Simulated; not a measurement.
# NBiCa3, a composed functional: a self-consistent calculation at fixed positions

Program: an electronic-structure code (development build), plane waves with its own PAW datasets. The cell is a known structure type with other elements put in, at an estimated volume, with no exact symmetry. It was generated, and needn't be a real material.

## Input

Lengths are in Å, energies in eV and positions fractional. Keys for the starting density, mixing and convergence are left out.

```yaml
crystal:
  lattice:
    - [4.85508494, 0.07108867, 0.11000128]
    - [0.07108867, 4.90927225, -0.05329551]
    - [0.11000128, -0.05329551, 5.07566137]
  atoms:
    - { symbol: "N", position: [0.544133, 0.528054, 0.473002] }
    - { symbol: Bi, position: [0.946843, 0.991265, 0.040565] }
    - { symbol: Ca, position: [0.051372, 0.515155, 0.500376] }
    - { symbol: Ca, position: [0.425605, 0.01826, 0.490768] }
    - { symbol: Ca, position: [0.501308, 0.494326, 0.964103] }
kpoints:
  mp_grid: { grid: [4, 4, 4], shift: [0.5, 0.5, 0.0] }
magnetization:
  spin_polarized: false
scf:
  occupations: { method: fermi_dirac, width: 0.1301 }
  lower_state_search: "off"
hamiltonian:
  pseudopotentials: { kind: paw }
  xc: { exchange: b88, correlation: lda }
basis:
  ecutwfc: 420
```

## Result

- Free energy: -18463.8299 eV per cell, -3692.7660 eV per atom (its zero depends on the PAW datasets)
- Energy extrapolated to zero smearing: -18463.8284 eV per cell
- Valence electrons: 50
- k-points at the start of the run: 32
- Spin: not polarised

Electrons near each atom are the smooth valence density's integral over a sphere (radii in Å: N 1.02, Bi 1.40, Ca 1.40). The spheres may overlap, only waves up to 11 Å⁻¹ are summed, and the values aren't ionic charges.

| Atom | Electrons |
|---|---|
| N 1 | 4.74 |
| Bi 2 | 13.05 |
| Ca 3 | 8.57 |
| Ca 4 | 8.53 |
| Ca 5 | 8.50 |

Long-wave Fourier components of the smooth valence density, as its integral over the cell times exp(-iG·r), in electrons:

| h k l | d, Å | Re | Im |
|---|---|---|---|
| 0 0 1 | 5.071 | -1.09 | -2.50 |
| 0 1 0 | 4.907 | -0.60 | 1.05 |
| 1 0 0 | 4.850 | -0.68 | -0.71 |
| 1 0 1 | 3.586 | 6.81 | 4.20 |
| 0 1 -1 | 3.566 | 6.72 | 3.20 |
| 1 1 0 | 3.502 | 6.92 | 2.28 |
| 0 1 1 | 3.487 | 7.05 | -3.77 |
| 1 0 -1 | 3.429 | 4.98 | 9.22 |
| 1 -1 0 | 3.399 | 7.64 | -0.20 |
| 1 1 1 | 2.904 | 19.6 | 3.33 |
| 1 -1 1 | 2.887 | 19.2 | 2.96 |
| 1 1 -1 | 2.860 | 18.7 | 4.80 |
| 1 -1 -1 | 2.764 | 17.7 | 4.57 |
| 0 0 2 | 2.535 | 22.4 | 0.53 |

This state isn't known to be the ground state.
